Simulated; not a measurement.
# Zn16Sc15, PBE: a self-consistent calculation at fixed positions

Program: an electronic-structure code (development build), plane waves with its own PAW datasets. The cell is a crystal's, with a point defect. It was generated, and needn't be a real material.

## Input

Lengths are in Å, energies in eV and positions fractional. Keys for the starting density, mixing and convergence are left out.

```yaml
crystal:
  lattice:
    - [6.770748, -3.385497, 0.001062]
    - [6.768741, 6.769104, -6.768545]
    - [0.000847, 3.385066, 6.769907]
  atoms:
    - { symbol: Zn, position: [0.116867, 0.122041, 0.334885] }
    - { symbol: Zn, position: [0.844745, 0.38752, 0.63303] }
    - { symbol: Zn, position: [0.639713, 0.64027, 0.897531] }
    - { symbol: Zn, position: [0.395234, 0.864782, 0.184756] }
    - { symbol: Zn, position: [0.649481, 0.129407, 0.859039] }
    - { symbol: Zn, position: [0.250501, 0.495047, 0.773634] }
    - { symbol: Zn, position: [0.380448, 0.399152, 0.130891] }
    - { symbol: Zn, position: [0.986291, 0.758166, 0.991745] }
    - { symbol: Zn, position: [0.112888, 0.618206, 0.351943] }
    - { symbol: Zn, position: [0.738523, 0.984807, 0.242756] }
    - { symbol: Zn, position: [0.861849, 0.886301, 0.664782] }
    - { symbol: Zn, position: [0.500241, 0.269565, 0.528752] }
    - { symbol: Zn, position: [0.788233, 0.490527, 0.253384] }
    - { symbol: Zn, position: [0.514165, 0.724455, 0.44282] }
    - { symbol: Zn, position: [0.234691, 0.0244, 0.778831] }
    - { symbol: Zn, position: [0.0086, 0.251897, 0.005936] }
    - { symbol: Sc, position: [0.985619, 0.003634, 0.993078] }
    - { symbol: Sc, position: [0.721838, 0.280131, 0.241299] }
    - { symbol: Sc, position: [0.497024, 0.492626, 0.517464] }
    - { symbol: Sc, position: [0.252333, 0.744123, 0.777443] }
    - { symbol: Sc, position: [0.48889, 0.990855, 0.486224] }
    - { symbol: Sc, position: [0.223403, 0.25419, 0.745717] }
    - { symbol: Sc, position: [0.861462, 0.624904, 0.639552] }
    - { symbol: Sc, position: [0.977142, 0.492413, 0.99476] }
    - { symbol: Sc, position: [0.600524, 0.881832, 0.88682] }
    - { symbol: Sc, position: [0.74162, 0.748922, 0.258014] }
    - { symbol: Sc, position: [0.148445, 0.37743, 0.401571] }
    - { symbol: Sc, position: [0.347362, 0.629415, 0.135634] }
    - { symbol: Sc, position: [0.117449, 0.876905, 0.355637] }
    - { symbol: Sc, position: [0.862605, 0.102283, 0.611092] }
    - { symbol: Sc, position: [0.589652, 0.381823, 0.878066] }
kpoints:
  mp_grid: { grid: [3, 2, 3], shift: [0.5, 0.0, 0.5] }
magnetization:
  spin_polarized: false
scf:
  occupations: { method: fermi_dirac, width: 0.0805 }
  lower_state_search: "off"
hamiltonian:
  pseudopotentials: { kind: paw }
  xc: pbe
basis:
  ecutwfc: 420
```

## Result

- Free energy: -85147.8267 eV per cell, -2746.7041 eV per atom (its zero depends on the PAW datasets)
- Energy extrapolated to zero smearing: -85147.5184 eV per cell
- Valence electrons: 357
- k-points at the start of the run: 10
- Spin: not polarised

Electrons near each atom are the smooth valence density's integral over a sphere (radii in Å: Zn 1.40, Sc 1.40). The spheres may overlap, only waves up to 11 Å⁻¹ are summed, and the values aren't ionic charges.

| Atom | Electrons |
|---|---|
| Zn 1 | 11.19 |
| Zn 2 | 11.32 |
| Zn 3 | 11.37 |
| Zn 4 | 11.45 |
| Zn 5 | 11.29 |
| Zn 6 | 11.41 |
| Zn 7 | 11.37 |
| Zn 8 | 11.34 |
| Zn 9 | 11.30 |
| Zn 10 | 11.27 |
| Zn 11 | 11.35 |
| Zn 12 | 11.36 |
| Zn 13 | 11.32 |
| Zn 14 | 11.40 |
| Zn 15 | 11.22 |
| Zn 16 | 11.22 |
| Sc 17 | 9.54 |
| Sc 18 | 9.49 |
| Sc 19 | 9.56 |
| Sc 20 | 9.40 |
| Sc 21 | 9.50 |
| Sc 22 | 9.45 |
| Sc 23 | 9.46 |
| Sc 24 | 9.55 |
| Sc 25 | 9.41 |
| Sc 26 | 9.60 |
| Sc 27 | 9.46 |
| Sc 28 | 9.62 |
| Sc 29 | 9.48 |
| Sc 30 | 9.51 |
| Sc 31 | 9.59 |

Long-wave Fourier components of the smooth valence density, as its integral over the cell times exp(-iG·r), in electrons:

| h k l | d, Å | Re | Im |
|---|---|---|---|
| 0 1 0 | 11.054 | -13.3 | 8.73 |
| 1 0 0 | 7.239 | 5.44 | 12.1 |
| 0 0 1 | 7.238 | 2.10 | 1.20 |
| 1 1 0 | 6.771 | 7.75 | 1.50 |
| 0 1 -1 | 6.770 | -17.2 | 2.91 |
| 1 1 -1 | 5.773 | 17.6 | 4.68 |
| 1 -1 0 | 5.528 | 8.78 | 12.2 |
| 1 0 -1 | 5.528 | 13.4 | 2.18 |
| 0 1 1 | 5.528 | 13.3 | 11.9 |
| 0 2 0 | 5.527 | 8.50 | 15.4 |
| 1 2 0 | 4.944 | 6.01 | -12.9 |
| 0 2 -1 | 4.944 | -13.6 | -0.62 |
| 1 0 1 | 4.788 | 9.82 | 2.89 |
| 1 2 -1 | 4.786 | 6.85 | -3.49 |

This state isn't known to be the ground state.
